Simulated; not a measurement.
# Ag6Se4Rb2, PBE: a self-consistent calculation at fixed positions

Program: an electronic-structure code (development build), plane waves with its own PAW datasets. The cell is a slab in vacuum. It was generated, and needn't be a real material.

## Input

Lengths are in Å, energies in eV and positions fractional. Keys for the starting density, mixing and convergence are left out.

```yaml
crystal:
  lattice:
    - [4.431988, 0.0, 0.0]
    - [-0.273746, -9.103435, 0.0]
    - [0.0, 0.0, 25.44924113]
  atoms:
    - { symbol: Ag, position: [0.546896, 0.914362, 0.59030529] }
    - { symbol: Ag, position: [0.596661, 0.634159, 0.51850941] }
    - { symbol: Se, position: [0.088519, 0.081385, 0.56077743] }
    - { symbol: Se, position: [0.081332, 0.476755, 0.5435079] }
    - { symbol: Ag, position: [0.041207, 0.72056, 0.61827193] }
    - { symbol: Ag, position: [0.090022, 0.857592, 0.5006052] }
    - { symbol: Ag, position: [0.65601, 0.597491, 0.35600028] }
    - { symbol: Ag, position: [0.130556, 0.553691, 0.43514738] }
    - { symbol: Se, position: [0.140219, 0.324707, 0.37206159] }
    - { symbol: Se, position: [0.607868, 0.799532, 0.42976061] }
    - { symbol: Rb, position: [0.516086, 0.331551, 0.64399972] }
    - { symbol: Rb, position: [0.613643, 0.208562, 0.47613949] }
kpoints:
  mp_grid: { grid: [4, 2, 1], shift: [0.5, 0.0, 0.0] }
magnetization:
  spin_polarized: false
scf:
  occupations: { method: fermi_dirac }
hamiltonian:
  pseudopotentials: { kind: paw }
  xc: pbe
basis:
  ecutwfc: 420
```

## Result

- Free energy: -73955.2036 eV per cell, -6162.9336 eV per atom (its zero depends on the PAW datasets)
- Energy extrapolated to zero smearing: -73955.0935 eV per cell
- Valence electrons: 196
- k-points at the start of the run: 4
- Spin: not polarised

Electrons near each atom are the smooth valence density's integral over a sphere (radii in Å: Ag 1.40, Se 1.40, Rb 1.40). The spheres may overlap, only waves up to 11 Å⁻¹ are summed, and the values aren't ionic charges.

| Atom | Electrons |
|---|---|
| Ag 1 | 17.91 |
| Ag 2 | 17.98 |
| Se 3 | 14.95 |
| Se 4 | 14.90 |
| Ag 5 | 17.85 |
| Ag 6 | 17.96 |
| Ag 7 | 17.82 |
| Ag 8 | 17.93 |
| Se 9 | 14.73 |
| Se 10 | 14.86 |
| Rb 11 | 7.43 |
| Rb 12 | 7.47 |

Long-wave Fourier components of the smooth valence density, as its integral over the cell times exp(-iG·r), in electrons:

| h k l | d, Å | Re | Im |
|---|---|---|---|
| 0 0 1 | 25.449 | -166 | 0.31 |
| 0 0 2 | 12.725 | 94.5 | -5.14 |
| 0 1 0 | 9.103 | -26.1 | 47.4 |
| 0 1 1 | 8.572 | 13.5 | -19.2 |
| 0 1 -1 | 8.572 | 22.0 | -66.2 |
| 0 0 3 | 8.483 | -20.2 | 14.2 |
| 0 1 2 | 7.404 | 6.86 | -4.10 |
| 0 1 -2 | 7.404 | -6.23 | 64.6 |
| 0 0 4 | 6.362 | -22.4 | -21.8 |
| 0 1 3 | 6.206 | -18.0 | 13.2 |
| 0 1 -3 | 6.206 | -8.76 | -43.0 |
| 0 1 4 | 5.215 | 8.45 | -8.41 |
| 0 1 -4 | 5.215 | 13.9 | 12.7 |
| 0 0 5 | 5.090 | 25.3 | 22.0 |

This state isn't known to be the ground state.
